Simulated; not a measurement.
# Os8Zr4, a composed functional: a self-consistent calculation at fixed positions

Program: an electronic-structure code (development build), plane waves with its own PAW datasets. The cell is a slab in vacuum. It was generated, and needn't be a real material.

## Input

Lengths are in Å, energies in eV and positions fractional. Keys for the starting density, mixing and convergence are left out.

```yaml
crystal:
  lattice:
    - [8.249485, 0.0, 0.0]
    - [-0.341063, 8.958602, 0.0]
    - [0.0, 0.0, 12.153566]
  atoms:
    - { symbol: Os, position: [0.250253, 0.463872, 0.045775] }
    - { symbol: Os, position: [0.754978, 0.550239, 0.15559] }
    - { symbol: Os, position: [0.240619, 0.950782, 0.057204] }
    - { symbol: Os, position: [0.74756, 0.789689, 0.052132] }
    - { symbol: Os, position: [0.236842, 0.213751, 0.171243] }
    - { symbol: Os, position: [0.755581, 0.27613, 0.04795] }
    - { symbol: Zr, position: [0.039143, 0.718679, 0.164491] }
    - { symbol: Zr, position: [0.55384, 0.052371, 0.172094] }
    - { symbol: Zr, position: [0.422008, 0.7172, 0.168248] }
    - { symbol: Zr, position: [0.963695, 0.057286, 0.163516] }
    - { symbol: Os, position: [0.003467, 0.376589, 0.170402] }
    - { symbol: Os, position: [0.498978, 0.39486, 0.155949] }
kpoints:
  mp_grid: { grid: [3, 2, 1], shift: [0.5, 0.0, 0.0] }
magnetization:
  spin_polarized: false
scf:
  occupations: { method: gaussian, width: 0.0776 }
  lower_state_search: "off"
hamiltonian:
  pseudopotentials: { kind: paw }
  xc: { exchange: { pbe: 0.79, b88: 0.21 }, correlation: pbe }
basis:
  ecutwfc: 420
```

## Result

- Free energy: -107864.0177 eV per cell, -8988.6681 eV per atom (its zero depends on the PAW datasets)
- Energy extrapolated to zero smearing: -107863.9804 eV per cell
- Valence electrons: 176
- k-points at the start of the run: 4
- Spin: not polarised

Electrons near each atom are the smooth valence density's integral over a sphere (radii in Å: Os 1.40, Zr 1.40). The spheres may overlap, only waves up to 11 Å⁻¹ are summed, and the values aren't ionic charges.

| Atom | Electrons |
|---|---|
| Os 1 | 14.54 |
| Os 2 | 14.82 |
| Os 3 | 14.51 |
| Os 4 | 14.52 |
| Os 5 | 14.81 |
| Os 6 | 14.49 |
| Zr 7 | 9.93 |
| Zr 8 | 9.79 |
| Zr 9 | 9.83 |
| Zr 10 | 10.00 |
| Os 11 | 14.76 |
| Os 12 | 14.72 |

Long-wave Fourier components of the smooth valence density, as its integral over the cell times exp(-iG·r), in electrons:

| h k l | d, Å | Re | Im |
|---|---|---|---|
| 0 0 1 | 12.154 | 113 | -111 |
| 0 1 0 | 8.959 | -16.4 | -14.8 |
| 1 0 0 | 8.243 | 4.10 | -2.08 |
| 0 1 1 | 7.211 | -21.7 | 6.01 |
| 0 1 -1 | 7.211 | 3.41 | -18.8 |
| 1 0 1 | 6.822 | -0.67 | -2.86 |
| 1 0 -1 | 6.822 | 4.64 | 3.42 |
| 1 -1 0 | 6.184 | 9.89 | -6.08 |
| 0 0 2 | 6.077 | -0.58 | -116 |
| 1 1 0 | 5.954 | -6.43 | -10.2 |
| 1 -1 1 | 5.512 | -0.56 | -11.3 |
| 1 -1 -1 | 5.512 | 11.4 | 4.87 |
| 1 1 1 | 5.347 | -10.8 | 3.09 |
| 1 1 -1 | 5.347 | 8.91 | -11.3 |

This state isn't known to be the ground state.
